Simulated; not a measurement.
# CePb3, LDA with spin-orbit coupling: a self-consistent calculation at fixed positions

Program: an electronic-structure code (development build), plane waves with its own PAW datasets. The cell is a known structure type with other elements put in, then strained and with its atoms displaced. It was generated, and needn't be a real material.

## Input

Lengths are in Å, energies in eV and positions fractional. Keys for the starting density, mixing and convergence are left out.

```yaml
crystal:
  lattice:
    - [4.737247, 0.031432, 0.195236]
    - [0.031432, 5.136937, 0.098536]
    - [0.195236, 0.098536, 4.972311]
  atoms:
    - { symbol: Ce, position: [0.987989, 0.016273, 0.991144], spin: 1, spin_axis: [0.03923, 0.0198, 0.99903] }
    - { symbol: Pb, position: [0.007108, 0.529679, 0.506872] }
    - { symbol: Pb, position: [0.503463, 0.985672, 0.503134] }
    - { symbol: Pb, position: [0.499701, 0.490714, 0.013016] }
kpoints:
  mp_grid: { grid: [4, 4, 4], shift: [0.5, 0.0, 0.5] }
magnetization:
  noncollinear: true
  spin_orbit: true
scf:
  occupations: { method: fermi_dirac, width: 0.0628 }
hamiltonian:
  pseudopotentials: { kind: paw_fr }
  xc: lda
basis:
  ecutwfc: 420
```

## Result

- Free energy: -41322.3542 eV per cell, -10330.5886 eV per atom (its zero depends on the PAW datasets)
- Energy extrapolated to zero smearing: -41322.3008 eV per cell
- Valence electrons: 54
- k-points at the start of the run: 64
- Spin: spinor wavefunctions
- Total spin moment of the cell: about (-0.7, 0.3, 0.3) μB

Electrons near each atom are the smooth valence density's integral over a sphere (radii in Å: Ce 1.40, Pb 1.40). The spheres may overlap, only waves up to 11 Å⁻¹ are summed, and the values aren't ionic charges. The spin moments are the program's own, under a smooth weight round each atom that overlaps its neighbours', so an atom can show some of a neighbour's spin and they needn't add up to the total.

| Atom | Electrons | Spin moment (x, y, z), μB |
|---|---|---|
| Ce 1 | 9.29 | -0.60, 0.21, 0.21 |
| Pb 2 | 12.09 | 0.00, 0.00, 0.00 |
| Pb 3 | 12.12 | 0.00, 0.00, 0.00 |
| Pb 4 | 12.10 | -0.01, 0.00, 0.00 |

Long-wave Fourier components of the smooth valence density, as its integral over the cell times exp(-iG·r), in electrons:

| h k l | d, Å | Re | Im |
|---|---|---|---|
| 0 1 0 | 5.134 | -2.58 | 1.54 |
| 0 0 1 | 4.957 | -2.79 | 0.25 |
| 1 0 0 | 4.726 | -2.84 | 0.33 |
| 0 1 1 | 3.636 | -3.19 | -2.72 |
| 1 0 1 | 3.566 | -2.95 | 1.89 |
| 0 1 -1 | 3.500 | -3.05 | -4.29 |
| 1 1 0 | 3.495 | -2.77 | 1.77 |
| 1 -1 0 | 3.459 | -2.99 | 0.26 |
| 1 0 -1 | 3.292 | -3.06 | -0.59 |
| 1 1 1 | 2.978 | 26.5 | -1.67 |
| 1 -1 1 | 2.881 | 25.5 | -0.23 |
| 1 -1 -1 | 2.794 | 24.5 | 1.30 |
| 1 1 -1 | 2.748 | 23.9 | -0.03 |
| 0 2 0 | 2.567 | 21.4 | -1.09 |

This state isn't known to be the ground state. An open f shell has many self-consistent states, and a run often ends in a higher one.
